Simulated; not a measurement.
# LaO3Pd, r2SCAN with spin-orbit coupling: a self-consistent calculation at fixed positions

Program: an electronic-structure code (development build), plane waves with its own PAW datasets. The cell is a known structure type with other elements put in, at an estimated volume. It was generated, and needn't be a real material.

## Input

Lengths are in Å, energies in eV and positions fractional. Keys for the starting density, mixing and convergence are left out.

```yaml
crystal:
  lattice:
    - [3.890804, 0.0, 0.0]
    - [0.0, 3.890804, 0.0]
    - [0.0, 0.0, 3.890804]
  atoms:
    - { symbol: La, position: [0.0, 0.0, 0.0] }
    - { symbol: O, position: [0.5, 0.5, 0.0] }
    - { symbol: O, position: [0.0, 0.5, 0.5] }
    - { symbol: O, position: [0.5, 0.0, 0.5] }
    - { symbol: Pd, position: [0.5, 0.5, 0.5], spin: 1, spin_axis: [-0.97586, 0.20857, -0.06471] }
kpoints:
  mp_grid: { grid: [5, 5, 5], shift: [0.0, 0.0, 0.0] }
magnetization:
  noncollinear: true
  spin_orbit: true
scf:
  occupations: { method: fermi_dirac, width: 0.1493 }
hamiltonian:
  pseudopotentials: { kind: paw_fr }
  xc: r2scan
basis:
  ecutwfc: 500
```

## Result

- Free energy: -14936.8348 eV per cell, -2987.3670 eV per atom (its zero depends on the PAW datasets)
- Energy extrapolated to zero smearing: -14936.8199 eV per cell
- Valence electrons: 47
- k-points at the start of the run: 63
- Spin: spinor wavefunctions, with every site's spin moment under 0.01 μB

Electrons near each atom are the smooth valence density's integral over a sphere (radii in Å: La 1.40, O 0.95, Pd 1.40). The spheres may overlap, only waves up to 11 Å⁻¹ are summed, and the values aren't ionic charges.

| Atom | Electrons |
|---|---|
| La 1 | 8.07 |
| O 2 | 5.79 |
| O 3 | 5.79 |
| O 4 | 5.79 |
| Pd 5 | 18.47 |

Long-wave Fourier components of the smooth valence density, as the integral over the cell of the density times exp(-iG·r), in electrons:

| h k l | d, Å | Re | Im |
|---|---|---|---|
| 0 0 1 | 3.891 | -13.0 | 0.00 |
| 0 1 0 | 3.891 | -13.0 | 0.00 |
| 1 0 0 | 3.891 | -13.0 | 0.00 |
| 0 1 1 | 2.751 | 9.84 | 0.00 |
| 0 1 -1 | 2.751 | 9.84 | 0.00 |
| 1 0 1 | 2.751 | 9.84 | 0.00 |
| 1 0 -1 | 2.751 | 9.84 | 0.00 |
| 1 1 0 | 2.751 | 9.84 | 0.00 |
| 1 -1 0 | 2.751 | 9.84 | 0.00 |
| 1 1 1 | 2.246 | 3.96 | 0.00 |
| 1 1 -1 | 2.246 | 3.96 | 0.00 |
| 1 -1 1 | 2.246 | 3.96 | 0.00 |
| 1 -1 -1 | 2.246 | 3.96 | 0.00 |
| 0 0 2 | 1.945 | 17.1 | 0.00 |

This state isn't known to be the ground state.
